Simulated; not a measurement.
# Bi2Cl4Cu2S2, r2SCAN: a self-consistent calculation at fixed positions

Program: an electronic-structure code (development build), plane waves with its own PAW datasets. The cell is a slab in vacuum. It was generated, and needn't be a real material.

## Input

Lengths are in Å, energies in eV and positions fractional. Keys for the starting density, mixing and convergence are left out.

```yaml
crystal:
  lattice:
    - [8.615697, 0.0, 0.0]
    - [-0.182665, 3.985606, 0.0]
    - [0.0, 0.0, 13.803654]
  atoms:
    - { symbol: Bi, position: [0.741824, 0.459223, 0.155844] }
    - { symbol: Bi, position: [0.245636, 0.933826, 0.240545] }
    - { symbol: Cl, position: [0.439624, 0.445226, 0.106955] }
    - { symbol: Cl, position: [0.937863, 0.970468, 0.290234] }
    - { symbol: Cl, position: [0.549701, 0.946582, 0.300458] }
    - { symbol: Cl, position: [0.054413, 0.482731, 0.097539] }
    - { symbol: Cu, position: [0.49389, 0.492062, 0.42845], spin: 1.0 }
    - { symbol: Cu, position: [0.993819, 0.465825, 0.422616], spin: 1.0 }
    - { symbol: S, position: [0.749765, 0.967279, 0.03425] }
    - { symbol: S, position: [0.232095, 0.466556, 0.368794] }
kpoints:
  mp_grid: { grid: [2, 5, 1], shift: [0.5, 0.5, 0.0] }
magnetization:
  spin_polarized: true
scf:
  occupations: { method: gaussian, width: 0.0528 }
hamiltonian:
  pseudopotentials: { kind: paw }
  xc: r2scan
basis:
  ecutwfc: 500
```

## Result

- Free energy: -44233.0724 eV per cell, -4423.3072 eV per atom (its zero depends on the PAW datasets)
- Energy extrapolated to zero smearing: -44233.0688 eV per cell
- Valence electrons: 108
- k-points at the start of the run: 5
- Spin: collinear
- Total spin moment of the cell: about 0.0 μB

Electrons near each atom are the smooth valence density's integral over a sphere (radii in Å: Bi 1.40, Cl 1.28, Cu 1.40, S 1.32). The spheres may overlap, only waves up to 11 Å⁻¹ are summed, and the values aren't ionic charges. The spin moments are the program's own, from other spheres that don't overlap.

| Atom | Electrons | Spin moment, μB |
|---|---|---|
| Bi 1 | 12.65 | 0.00 |
| Bi 2 | 12.54 | 0.00 |
| Cl 3 | 6.18 | 0.00 |
| Cl 4 | 6.20 | 0.00 |
| Cl 5 | 6.21 | 0.00 |
| Cl 6 | 6.15 | 0.01 |
| Cu 7 | 18.04 | 0.00 |
| Cu 8 | 18.19 | 0.00 |
| S 9 | 5.21 | 0.04 |
| S 10 | 5.44 | 0.00 |

Long-wave Fourier components of the smooth valence density, as its integral over the cell times exp(-iG·r), in electrons:

| h k l | d, Å | Re | Im |
|---|---|---|---|
| 0 0 1 | 13.804 | -15.3 | -69.8 |
| 1 0 0 | 8.607 | 0.23 | -0.17 |
| 1 0 1 | 7.303 | -3.12 | 10.0 |
| 1 0 -1 | 7.303 | 3.58 | 11.1 |
| 0 0 2 | 6.902 | 1.02 | 13.3 |
| 1 0 2 | 5.384 | 9.38 | 8.35 |
| 1 0 -2 | 5.384 | -10.9 | 5.92 |
| 0 0 3 | 4.601 | -6.93 | -32.8 |
| 2 0 0 | 4.303 | 19.3 | 0.80 |
| 2 0 1 | 4.108 | -32.5 | -6.19 |
| 2 0 -1 | 4.108 | -32.5 | 1.96 |
| 1 0 3 | 4.058 | 9.00 | -4.15 |
| 1 0 -3 | 4.058 | -3.80 | -4.25 |
| 0 1 0 | 3.986 | -32.3 | -2.41 |

This state isn't known to be the ground state.
